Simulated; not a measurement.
# Hg2Cl2S2, PBEsol with spin-orbit coupling: a self-consistent calculation at fixed positions

Program: an electronic-structure code (development build), plane waves with its own PAW datasets. The cell is a known structure type with other elements put in, at an estimated volume. It was generated, and needn't be a real material.

## Input

Lengths are in Å, energies in eV and positions fractional. Keys for the starting density, mixing and convergence are left out.

```yaml
crystal:
  lattice:
    - [6.036952, 0.0, 0.0]
    - [0.0, 4.137687, 0.0]
    - [-0.196128, 0.0, 8.447518]
  atoms:
    - { symbol: Hg, position: [0.049, 0.25, 0.202] }
    - { symbol: Hg, position: [0.951, 0.75, 0.798] }
    - { symbol: Cl, position: [0.737, 0.25, 0.027] }
    - { symbol: Cl, position: [0.263, 0.75, 0.973] }
    - { symbol: S, position: [0.351, 0.25, 0.364] }
    - { symbol: S, position: [0.649, 0.75, 0.636] }
kpoints:
  mp_grid: { grid: [3, 4, 2], shift: [0.0, 0.0, 0.0] }
magnetization:
  noncollinear: true
  spin_orbit: true
scf:
  occupations: { method: gaussian, width: 0.0108 }
hamiltonian:
  pseudopotentials: { kind: paw_fr }
  xc: pbesol
basis:
  ecutwfc: 420
```

## Result

- Free energy: -31305.7812 eV per cell, -5217.6302 eV per atom (its zero depends on the PAW datasets)
- Energy extrapolated to zero smearing: -31305.7806 eV per cell
- Valence electrons: 66
- k-points at the start of the run: 12
- Spin: spinor wavefunctions, with every site's spin moment under 0.01 μB

Electrons near each atom are the smooth valence density's integral over a sphere (radii in Å: Hg 1.40, Cl 1.28, S 1.32). The spheres may overlap, only waves up to 11 Å⁻¹ are summed, and the values aren't ionic charges.

| Atom | Electrons |
|---|---|
| Hg 1 | 18.65 |
| Hg 2 | 18.65 |
| Cl 3 | 6.15 |
| Cl 4 | 6.15 |
| S 5 | 5.05 |
| S 6 | 5.05 |

Long-wave Fourier components of the smooth valence density, as its integral over the cell times exp(-iG·r), in electrons:

| h k l | d, Å | Re | Im |
|---|---|---|---|
| 0 0 1 | 8.447 | 16.6 | 0.00 |
| 1 0 0 | 6.035 | 26.4 | 0.00 |
| 1 0 -1 | 4.966 | 24.9 | 0.00 |
| 1 0 1 | 4.858 | -1.23 | 0.00 |
| 0 0 2 | 4.224 | -17.1 | 0.00 |
| 0 1 1 | 3.716 | -34.2 | 0.00 |
| 0 1 -1 | 3.716 | 34.2 | 0.00 |
| 1 0 -2 | 3.499 | -24.9 | 0.00 |
| 1 0 2 | 3.423 | -18.5 | 0.00 |
| 1 1 0 | 3.413 | -5.20 | 0.00 |
| 1 -1 0 | 3.413 | 5.20 | 0.00 |
| 1 1 -1 | 3.179 | 29.1 | 0.00 |
| 1 -1 -1 | 3.179 | -29.1 | 0.00 |
| 1 1 1 | 3.150 | -13.2 | 0.00 |

A later search on this cell and these settings reached a lower state, so the state above isn't the ground state.
